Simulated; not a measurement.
# TbHg, a composed functional: a self-consistent calculation at fixed positions

Program: an electronic-structure code (development build), plane waves with its own PAW datasets. The cell is a known structure type with other elements put in, then strained and with its atoms displaced. It was generated, and needn't be a real material.

## Input

Lengths are in Å, energies in eV and positions fractional. Keys for the starting density, mixing and convergence are left out.

```yaml
crystal:
  lattice:
    - [3.683156, -0.003434, 0.003812]
    - [-0.003434, 3.708411, 0.0068]
    - [0.003812, 0.0068, 3.670289]
  atoms:
    - { symbol: Tb, position: [0.466498, 0.521877, 0.514095] }
    - { symbol: Hg, position: [0.997018, 0.004551, 0.02978] }
kpoints:
  mp_grid: { grid: [3, 3, 3], shift: [0, 0, 0] }
magnetization:
  spin_polarized: false
scf:
  occupations: { method: fermi_dirac }
hamiltonian:
  pseudopotentials: { kind: paw }
  xc:
    exchange: hjs_pbesol
    correlation: pbesol
    exx: { coeff: 0.233, omega: 0.224 }
basis:
  ecutwfc: 420
```

## Result

The hybrid ran on the mesh above. Its free energy and density were then corrected to a 5×5×5 mesh, by adding the change that a PBEsol run showed between the two meshes.

- Free energy: -23564.7610 eV per cell, -11782.3805 eV per atom (its zero depends on the PAW datasets)
- Valence electrons: 39
- k-points at the start of the run: 14
- Spin: not polarised

Electrons near each atom are the smooth valence density's integral over a sphere (radii in Å: Tb 1.40, Hg 1.40). The spheres may overlap, only waves up to 11 Å⁻¹ are summed, and the values aren't ionic charges.

| Atom | Electrons |
|---|---|
| Tb 1 | 16.69 |
| Hg 2 | 18.72 |

Long-wave Fourier components of the smooth valence density, as its integral over the cell times exp(-iG·r), in electrons:

| h k l | d, Å | Re | Im |
|---|---|---|---|
| 0 1 0 | 3.708 | 1.45 | 1.41 |
| 1 0 0 | 3.683 | 1.61 | -2.50 |
| 0 0 1 | 3.670 | 1.12 | -1.54 |
| 1 -1 0 | 2.616 | 20.6 | 4.00 |
| 0 1 1 | 2.614 | 20.7 | -4.63 |
| 1 1 0 | 2.611 | 21.1 | 0.64 |
| 0 1 -1 | 2.604 | 20.9 | 1.23 |
| 1 0 1 | 2.603 | 20.9 | -0.59 |
| 1 0 -1 | 2.597 | 20.4 | 5.22 |
| 1 1 1 | 2.132 | -0.12 | -1.52 |
| 1 -1 -1 | 2.131 | 0.60 | -1.59 |
| 1 -1 1 | 2.129 | 0.24 | -3.33 |
| 1 1 -1 | 2.123 | 0.02 | 0.14 |
| 0 2 0 | 1.854 | 13.4 | -2.24 |

A later search on this cell and these settings reached a lower state, so the state above isn't the ground state.
